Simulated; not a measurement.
# HAsGaCa, HSE06 with spin-orbit coupling: a self-consistent calculation at fixed positions

Program: an electronic-structure code (development build), plane waves with its own PAW datasets. The cell is a known structure type with other elements put in, at an estimated volume. It was generated, and needn't be a real material.

## Input

Lengths are in Å, energies in eV and positions fractional. Keys for the starting density, mixing and convergence are left out.

```yaml
crystal:
  lattice:
    - [2.152319, 3.727921, 0.0]
    - [-2.152319, 3.727921, 0.0]
    - [0.0, 0.0, 4.876632]
  atoms:
    - { symbol: H, position: [0.6667, 0.6666, 0.964] }
    - { symbol: As, position: [0.3333, 0.3334, 0.4465] }
    - { symbol: Ga, position: [0.6667, 0.6666, 0.6164] }
    - { symbol: Ca, position: [0.0, 0.0, 0.0] }
kpoints:
  mp_grid: { grid: [3, 3, 2], shift: [0, 0, 0] }
magnetization:
  noncollinear: true
  spin_orbit: true
scf:
  occupations: { method: fermi_dirac }
hamiltonian:
  pseudopotentials: { kind: paw_fr }
  xc: hse06
basis:
  ecutwfc: 420
```

## Result

The hybrid ran on the mesh above. Its free energy and density were then corrected to a 5×5×4 mesh, by adding the change that a PBE run showed between the two meshes.

- Free energy: -10474.3704 eV per cell, -2618.5926 eV per atom (its zero depends on the PAW datasets)
- Valence electrons: 39
- k-points at the start of the run: 8
- Spin: spinor wavefunctions, with every site's spin moment under 0.01 μB

Electrons near each atom are the smooth valence density's integral over a sphere (radii in Å: H 0.66, As 1.40, Ga 1.40, Ca 1.40). The spheres may overlap, only waves up to 11 Å⁻¹ are summed, and the values aren't ionic charges.

| Atom | Electrons |
|---|---|
| H 1 | 0.67 |
| As 2 | 14.05 |
| Ga 3 | 12.15 |
| Ca 4 | 8.34 |

Long-wave Fourier components of the smooth valence density, as its integral over the cell times exp(-iG·r), in electrons:

| h k l | d, Å | Re | Im |
|---|---|---|---|
| 0 0 1 | 4.877 | -11.9 | 3.38 |
| 0 1 0 | 3.728 | -4.66 | -0.48 |
| 1 0 0 | 3.728 | -4.65 | -0.48 |
| 1 1 0 | 3.728 | -4.65 | 0.48 |
| 0 1 1 | 2.962 | 5.00 | 1.48 |
| 0 1 -1 | 2.962 | 21.3 | 4.37 |
| 1 0 1 | 2.962 | 4.99 | 1.49 |
| 1 0 -1 | 2.962 | 21.3 | 4.37 |
| 1 1 1 | 2.962 | 21.3 | -4.37 |
| 1 1 -1 | 2.962 | 4.99 | -1.49 |
| 0 0 2 | 2.438 | 12.7 | -2.40 |
| 1 2 0 | 2.152 | 19.5 | 0.00 |
| 1 -1 0 | 2.152 | 19.5 | 0.00 |
| 2 1 0 | 2.152 | 19.5 | 0.00 |

This state isn't known to be the ground state.
